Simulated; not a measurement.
# O3ZnN, r2SCAN: a self-consistent calculation at fixed positions

Program: an electronic-structure code (development build), plane waves with its own PAW datasets. The cell is a known structure type with other elements put in, at an estimated volume, with no exact symmetry. It was generated, and needn't be a real material.

## Input

Lengths are in Å, energies in eV and positions fractional. Keys for the starting density, mixing and convergence are left out.

```yaml
crystal:
  lattice:
    - [3.40411508, -0.07850754, 0.03690748]
    - [-0.07850754, 3.5973107, -0.08698697]
    - [0.03690748, -0.08698697, 3.58284283]
  atoms:
    - { symbol: O, position: [0.95753, 0.532179, 0.475875] }
    - { symbol: O, position: [0.536491, 0.013776, 0.485616] }
    - { symbol: O, position: [0.495411, 0.524968, 0.992036] }
    - { symbol: Zn, position: [0.986629, 0.035094, 0.974859] }
    - { symbol: "N", position: [0.539432, 0.482847, 0.502385] }
kpoints:
  mp_grid: { grid: [5, 5, 5], shift: [0.0, 0.5, 0.0] }
magnetization:
  spin_polarized: false
scf:
  occupations: { method: fermi_dirac }
  lower_state_search: "off"
hamiltonian:
  pseudopotentials: { kind: paw }
  xc: r2scan
basis:
  ecutwfc: 500
```

## Result

- Free energy: -5404.9678 eV per cell, -1080.9936 eV per atom (its zero depends on the PAW datasets)
- Energy extrapolated to zero smearing: -5404.9328 eV per cell
- Valence electrons: 35
- k-points at the start of the run: 63
- Spin: not polarised

Electrons near each atom are the smooth valence density's integral over a sphere (radii in Å: O 0.95, Zn 1.40, N 1.02). The spheres may overlap, only waves up to 11 Å⁻¹ are summed, and the values aren't ionic charges.

| Atom | Electrons |
|---|---|
| O 1 | 5.72 |
| O 2 | 5.53 |
| O 3 | 5.50 |
| Zn 4 | 10.71 |
| N 5 | 4.84 |

Long-wave Fourier components of the smooth valence density, as its integral over the cell times exp(-iG·r), in electrons:

| h k l | d, Å | Re | Im |
|---|---|---|---|
| 0 1 0 | 3.591 | 0.75 | -1.03 |
| 0 0 1 | 3.579 | 0.78 | 0.55 |
| 1 0 0 | 3.401 | 0.84 | 3.66 |
| 0 1 -1 | 2.598 | 5.70 | -2.40 |
| 1 -1 0 | 2.526 | 6.11 | 1.01 |
| 1 0 1 | 2.490 | 6.19 | -1.12 |
| 0 1 1 | 2.477 | 6.16 | -0.05 |
| 1 0 -1 | 2.442 | 5.85 | -2.53 |
| 1 1 0 | 2.417 | 6.13 | -0.79 |
| 1 -1 1 | 2.112 | 13.0 | 6.11 |
| 1 1 -1 | 2.020 | 13.0 | -3.72 |
| 1 -1 -1 | 2.018 | 13.4 | 2.17 |
| 1 1 1 | 1.986 | 13.2 | 0.10 |
| 0 2 0 | 1.796 | 14.1 | -4.40 |

This state isn't known to be the ground state.
